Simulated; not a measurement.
# Ce2Te2, PBE: a self-consistent calculation at fixed positions

Program: an electronic-structure code (development build), plane waves with its own PAW datasets. The cell matches entry 9008617 of the Crystallography Open Database, at 0.961 times its volume per atom.

## Input

Lengths are in Å, energies in eV and positions fractional. Keys for the starting density, mixing and convergence are left out.

```yaml
crystal:
  lattice:
    - [0.0, 6.26246735, 6.26246735]
    - [3.13123367, 0.0, 3.13123367]
    - [3.13123367, 3.13123367, 0.0]
  atoms:
    - { symbol: Ce, position: [0.0, 0.0, 0.0] }
    - { symbol: Ce, position: [0.5, 0.0, 0.0] }
    - { symbol: Te, position: [0.25, 0.5, 0.5] }
    - { symbol: Te, position: [0.75, 0.5, 0.5] }
kpoints:
  mp_grid: { grid: [3, 5, 5], shift: [0.0, 0.0, 0.0] }
magnetization:
  spin_polarized: true
scf:
  occupations: { method: fermi_dirac }
hamiltonian:
  pseudopotentials: { kind: paw }
  xc: pbe
basis:
  ecutwfc: 420
```

## Result

- Free energy: -27116.7929 eV per cell, -6779.1982 eV per atom (its zero depends on the PAW datasets)
- Energy extrapolated to zero smearing: -27116.5635 eV per cell
- Valence electrons: 56
- k-points at the start of the run: 24
- Spin: collinear
- Total spin moment of the cell: about 2.0 μB

Electrons near each atom are the smooth valence density's integral over a sphere (radii in Å: Ce 1.40, Te 1.40). The spheres may overlap, only waves up to 11 Å⁻¹ are summed, and the values aren't ionic charges. The spin moments are the program's own, from other spheres that don't overlap.

| Atom | Electrons | Spin moment, μB |
|---|---|---|
| Ce 1 | 9.36 | 0.90 |
| Ce 2 | 9.36 | 0.90 |
| Te 3 | 14.29 | -0.01 |
| Te 4 | 14.29 | -0.01 |

Long-wave Fourier components of the smooth valence density, as its integral over the cell times exp(-iG·r), in electrons:

| h k l | d, Å | Re | Im |
|---|---|---|---|
| 2 0 0 | 3.616 | -9.78 | 0.00 |
| 0 0 1 | 3.616 | -9.78 | 0.00 |
| 0 1 0 | 3.616 | -9.78 | 0.00 |
| 2 1 1 | 3.616 | -9.78 | 0.00 |
| 0 1 1 | 3.131 | 29.3 | 0.00 |
| 2 0 1 | 3.131 | 29.3 | 0.00 |
| 2 1 0 | 3.131 | 29.3 | 0.00 |
| 2 0 -1 | 2.214 | 18.2 | 0.00 |
| 2 -1 0 | 2.214 | 18.2 | 0.00 |
| 4 1 1 | 2.214 | 18.2 | 0.00 |
| 0 1 -1 | 2.214 | 18.2 | 0.00 |
| 2 1 2 | 2.214 | 18.2 | 0.00 |
| 2 2 1 | 2.214 | 18.2 | 0.00 |
| 2 -1 -1 | 1.888 | -8.54 | 0.00 |

This state isn't known to be the ground state. An open f shell has many self-consistent states, and a run often ends in a higher one.
